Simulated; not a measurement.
# CoS4Mo2, CAM-B3LYP: a self-consistent calculation at fixed positions

Program: an electronic-structure code (development build), plane waves with its own PAW datasets. The cell matches entry 2106827 of the Crystallography Open Database, at 0.985 times its volume per atom.

## Input

Lengths are in Å, energies in eV and positions fractional. Keys for the starting density, mixing and convergence are left out.

```yaml
crystal:
  lattice:
    - [0.0, 3.260181, 0.0]
    - [3.675717, -1.63009, 5.135626]
    - [2.836188, 0.0, -5.135626]
  atoms:
    - { symbol: Co, position: [0.0, 0.0, 0.0] }
    - { symbol: S, position: [0.3622, 0.7244, 0.0228] }
    - { symbol: S, position: [0.6378, 0.2756, 0.9772] }
    - { symbol: S, position: [0.1045, 0.209, 0.4411] }
    - { symbol: S, position: [0.8955, 0.791, 0.5589] }
    - { symbol: Mo, position: [0.2569, 0.5138, 0.3095] }
    - { symbol: Mo, position: [0.7431, 0.4862, 0.6905] }
kpoints:
  mp_grid: { grid: [4, 2, 2], shift: [0, 0, 0] }
magnetization:
  spin_polarized: false
scf:
  occupations: { method: fermi_dirac }
hamiltonian:
  pseudopotentials: { kind: paw }
  xc: cam_b3lyp
basis:
  ecutwfc: 420
```

## Result

The hybrid ran on the mesh above. Its free energy and density were then corrected to a 6×3×4 mesh, by adding the change that a BLYP run showed between the two meshes.

- Free energy: -18705.5410 eV per cell, -2672.2201 eV per atom (its zero depends on the PAW datasets)
- Valence electrons: 69
- k-points at the start of the run: 12
- Spin: not polarised

Electrons near each atom are the smooth valence density's integral over a sphere (radii in Å: Co 1.39, S 1.32, Mo 1.40). The spheres may overlap, only waves up to 11 Å⁻¹ are summed, and the values aren't ionic charges.

| Atom | Electrons |
|---|---|
| Co 1 | 16.75 |
| S 2 | 5.57 |
| S 3 | 5.57 |
| S 4 | 5.67 |
| S 5 | 5.67 |
| Mo 6 | 12.89 |
| Mo 7 | 12.89 |

Long-wave Fourier components of the smooth valence density, as its integral over the cell times exp(-iG·r), in electrons:

| h k l | d, Å | Re | Im |
|---|---|---|---|
| 0 1 0 | 5.700 | -6.75 | 0.00 |
| 0 0 1 | 5.295 | 7.42 | 0.00 |
| 0 1 -1 | 5.136 | 19.8 | 0.00 |
| 0 1 1 | 3.245 | 16.9 | 0.00 |
| 0 2 -1 | 3.135 | 10.1 | 0.00 |
| 1 0 0 | 3.135 | 13.0 | 0.00 |
| 1 -1 0 | 3.135 | 13.0 | 0.00 |
| 0 1 -2 | 2.931 | 19.6 | 0.00 |
| 0 2 0 | 2.850 | 17.8 | 0.00 |
| 1 0 -1 | 2.849 | 21.0 | 0.00 |
| 1 -1 1 | 2.849 | 21.0 | 0.00 |
| 0 0 2 | 2.648 | 9.17 | 0.00 |
| 0 2 -2 | 2.568 | -5.93 | 0.00 |
| 1 0 1 | 2.567 | -6.69 | 0.00 |

This state isn't known to be the ground state.
